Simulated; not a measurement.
# Pb4F8, a composed functional: a self-consistent calculation at fixed positions

Program: an electronic-structure code (development build), plane waves with its own PAW datasets. The cell is a slab in vacuum. It was generated, and needn't be a real material.

## Input

Lengths are in Å, energies in eV and positions fractional. Keys for the starting density, mixing and convergence are left out.

```yaml
crystal:
  lattice:
    - [7.830268, 0.0, 0.0]
    - [-0.105426, -4.051055, 0.0]
    - [0.0, 0.0, 16.713404]
  atoms:
    - { symbol: Pb, position: [0.070191, 0.177576, 0.247117] }
    - { symbol: Pb, position: [0.90404, 0.680429, 0.042963] }
    - { symbol: Pb, position: [0.579497, 0.723237, 0.254771] }
    - { symbol: Pb, position: [0.395824, 0.210805, 0.060152] }
    - { symbol: F, position: [0.08086, 0.211509, 0.109963] }
    - { symbol: F, position: [0.903612, 0.75563, 0.211457] }
    - { symbol: F, position: [0.594669, 0.718077, 0.029412] }
    - { symbol: F, position: [0.385263, 0.156288, 0.298292] }
    - { symbol: F, position: [0.80255, 0.108446, 0.344246] }
    - { symbol: F, position: [0.139004, 0.655262, 0.355477] }
    - { symbol: F, position: [0.301372, 0.70692, 0.161438] }
    - { symbol: F, position: [0.682304, 0.270437, 0.127469] }
kpoints:
  mp_grid: { grid: [3, 5, 1], shift: [0.0, 0.5, 0.0] }
magnetization:
  spin_polarized: false
scf:
  occupations: { method: fermi_dirac }
hamiltonian:
  pseudopotentials: { kind: paw }
  xc: { exchange: r2scan, correlation: pbe }
basis:
  ecutwfc: 500
```

## Result

- Free energy: -54153.7521 eV per cell, -4512.8127 eV per atom (its zero depends on the PAW datasets)
- Energy extrapolated to zero smearing: -54153.6885 eV per cell
- Valence electrons: 112
- k-points at the start of the run: 8
- Spin: not polarised

Electrons near each atom are the smooth valence density's integral over a sphere (radii in Å: Pb 1.40, F 0.96). The spheres may overlap, only waves up to 11 Å⁻¹ are summed, and the values aren't ionic charges.

| Atom | Electrons |
|---|---|
| Pb 1 | 11.72 |
| Pb 2 | 11.64 |
| Pb 3 | 11.60 |
| Pb 4 | 11.63 |
| F 5 | 6.71 |
| F 6 | 6.72 |
| F 7 | 6.70 |
| F 8 | 6.66 |
| F 9 | 6.62 |
| F 10 | 6.57 |
| F 11 | 6.66 |
| F 12 | 6.66 |

Long-wave Fourier components of the smooth valence density, as its integral over the cell times exp(-iG·r), in electrons:

| h k l | d, Å | Re | Im |
|---|---|---|---|
| 0 0 1 | 16.713 | 37.2 | -77.3 |
| 0 0 2 | 8.357 | -16.7 | -23.1 |
| 1 0 0 | 7.828 | 3.25 | 1.02 |
| 1 0 1 | 7.089 | -6.09 | -0.73 |
| 1 0 -1 | 7.089 | -2.01 | 7.92 |
| 1 0 2 | 5.713 | -4.45 | 6.75 |
| 1 0 -2 | 5.713 | -4.55 | 2.48 |
| 0 0 3 | 5.571 | 17.1 | -5.67 |
| 1 0 3 | 4.539 | -3.94 | 4.20 |
| 1 0 -3 | 4.539 | -3.31 | 3.84 |
| 0 0 4 | 4.178 | 8.81 | -27.7 |
| 0 1 0 | 4.051 | 3.72 | 2.23 |
| 0 1 1 | 3.937 | -5.11 | -4.21 |
| 0 1 -1 | 3.937 | -4.03 | 7.36 |

This state isn't known to be the ground state.
